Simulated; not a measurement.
# Ni4Ge4Ti4, a composed functional: a self-consistent calculation at fixed positions

Program: an electronic-structure code (development build), plane waves with its own PAW datasets. The cell is a known structure type with other elements put in, then strained and with its atoms displaced. It was generated, and needn't be a real material.

## Input

Lengths are in Å, energies in eV and positions fractional. Keys for the starting density, mixing and convergence are left out.

```yaml
crystal:
  lattice:
    - [6.269076, 0.030892, -0.056869]
    - [0.035257, 7.209923, -0.023066]
    - [-0.033944, -0.012063, 3.737084]
  atoms:
    - { symbol: Ni, position: [0.146475, 0.560149, 0.25961] }
    - { symbol: Ni, position: [0.852484, 0.443902, 0.761417] }
    - { symbol: Ni, position: [0.642833, 0.935571, 0.256526] }
    - { symbol: Ni, position: [0.353831, 0.052794, 0.761133] }
    - { symbol: Ge, position: [0.761172, 0.620991, 0.261637] }
    - { symbol: Ge, position: [0.240478, 0.377507, 0.753967] }
    - { symbol: Ge, position: [0.261058, 0.880223, 0.256152] }
    - { symbol: Ge, position: [0.734025, 0.121803, 0.737962] }
    - { symbol: Ti, position: [0.026547, 0.181941, 0.253134] }
    - { symbol: Ti, position: [0.981513, 0.824194, 0.749558] }
    - { symbol: Ti, position: [0.520726, 0.325683, 0.239493] }
    - { symbol: Ti, position: [0.484196, 0.676241, 0.749566] }
kpoints:
  mp_grid: { grid: [3, 3, 5], shift: [0.0, 0.5, 0.5] }
magnetization:
  spin_polarized: false
scf:
  occupations: { method: cold, width: 0.2307 }
  lower_state_search: "off"
hamiltonian:
  pseudopotentials: { kind: paw }
  xc: { exchange: r2scan, correlation: pbesol }
basis:
  ecutwfc: 500
```

## Result

- Free energy: -50671.2418 eV per cell, -4222.6035 eV per atom (its zero depends on the PAW datasets)
- Energy extrapolated to zero smearing: -50671.2758 eV per cell
- Valence electrons: 176
- k-points at the start of the run: 23
- Spin: not polarised

Electrons near each atom are the smooth valence density's integral over a sphere (radii in Å: Ni 1.38, Ge 1.40, Ti 1.40). The spheres may overlap, only waves up to 11 Å⁻¹ are summed, and the values aren't ionic charges.

| Atom | Electrons |
|---|---|
| Ni 1 | 17.94 |
| Ni 2 | 17.95 |
| Ni 3 | 17.95 |
| Ni 4 | 17.98 |
| Ge 5 | 13.55 |
| Ge 6 | 13.50 |
| Ge 7 | 13.53 |
| Ge 8 | 13.46 |
| Ti 9 | 10.82 |
| Ti 10 | 10.84 |
| Ti 11 | 10.85 |
| Ti 12 | 10.84 |

Long-wave Fourier components of the smooth valence density, as the integral over the cell of the density times exp(-iG·r), in electrons:

| h k l | d, Å | Re | Im |
|---|---|---|---|
| 0 1 0 | 7.210 | -0.39 | 1.24 |
| 1 0 0 | 6.268 | -1.00 | -0.39 |
| 1 1 0 | 4.753 | -22.6 | -1.56 |
| 1 -1 0 | 4.708 | -21.5 | -0.86 |
| 0 0 1 | 3.737 | -0.81 | -0.01 |
| 0 2 0 | 3.605 | 25.8 | 1.56 |
| 0 1 -1 | 3.326 | -21.3 | -2.58 |
| 0 1 1 | 3.309 | 20.2 | -1.51 |
| 1 0 -1 | 3.235 | -0.11 | -0.80 |
| 1 0 1 | 3.184 | -1.37 | -1.25 |
| 1 2 0 | 3.138 | 6.50 | -1.62 |
| 2 0 0 | 3.134 | -24.8 | -1.81 |
| 1 -2 0 | 3.112 | -7.78 | 0.26 |
| 1 1 -1 | 2.963 | -10.7 | -2.27 |

This state isn't known to be the ground state. Spin polarisation was switched off, and a magnetic state may lie much lower.
